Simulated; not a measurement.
# Ru4Mn2, PBE: a self-consistent calculation at fixed positions

Program: an electronic-structure code (development build), plane waves with its own PAW datasets. The cell is a known structure type with other elements put in, at an estimated volume. It was generated, and needn't be a real material.

## Input

Lengths are in Å, energies in eV and positions fractional. Keys for the starting density, mixing and convergence are left out.

```yaml
crystal:
  lattice:
    - [0.0, 3.42104492, 3.42104492]
    - [3.42104492, 0.0, 3.42104492]
    - [3.42104492, 3.42104492, 0.0]
  atoms:
    - { symbol: Ru, position: [0.625, 0.625, 0.625] }
    - { symbol: Ru, position: [0.125, 0.625, 0.625] }
    - { symbol: Ru, position: [0.625, 0.625, 0.125] }
    - { symbol: Ru, position: [0.625, 0.125, 0.625] }
    - { symbol: Mn, position: [0.0, 0.0, 0.0] }
    - { symbol: Mn, position: [0.25, 0.25, 0.25] }
kpoints:
  mp_grid: { grid: [5, 5, 5], shift: [0.0, 0.0, 0.0] }
magnetization:
  spin_polarized: false
scf:
  occupations: { method: gaussian, width: 0.0473 }
hamiltonian:
  pseudopotentials: { kind: paw }
  xc: pbe
basis:
  ecutwfc: 420
```

## Result

- Free energy: -31307.3976 eV per cell, -5217.8996 eV per atom (its zero depends on the PAW datasets)
- Energy extrapolated to zero smearing: -31307.3885 eV per cell
- Valence electrons: 94
- k-points at the start of the run: 10
- Spin: not polarised

Electrons near each atom are the smooth valence density's integral over a sphere (radii in Å: Ru 1.40, Mn 1.40). The spheres may overlap, only waves up to 11 Å⁻¹ are summed, and the values aren't ionic charges.

| Atom | Electrons |
|---|---|
| Ru 1 | 15.86 |
| Ru 2 | 15.86 |
| Ru 3 | 15.86 |
| Ru 4 | 15.86 |
| Mn 5 | 14.43 |
| Mn 6 | 14.43 |

Long-wave Fourier components of the smooth valence density, as its integral over the cell times exp(-iG·r), in electrons:

| h k l | d, Å | Re | Im |
|---|---|---|---|
| 0 1 0 | 3.950 | -4.68 | 4.68 |
| 1 0 0 | 3.950 | -4.68 | 4.68 |
| 1 1 1 | 3.950 | -4.68 | -4.68 |
| 0 0 1 | 3.950 | -4.68 | 4.68 |
| 1 1 2 | 2.419 | 17.8 | 0.00 |
| 1 2 1 | 2.419 | 17.8 | 0.00 |
| 1 -1 0 | 2.419 | 17.8 | 0.00 |
| 2 1 1 | 2.419 | 17.8 | 0.00 |
| 0 1 -1 | 2.419 | 17.8 | 0.00 |
| 1 0 -1 | 2.419 | 17.8 | 0.00 |
| 0 2 1 | 2.063 | 16.2 | 16.2 |
| 1 2 2 | 2.063 | 16.2 | -16.2 |
| 2 0 1 | 2.063 | 16.2 | 16.2 |
| 2 1 2 | 2.063 | 16.2 | -16.2 |

This state isn't known to be the ground state.
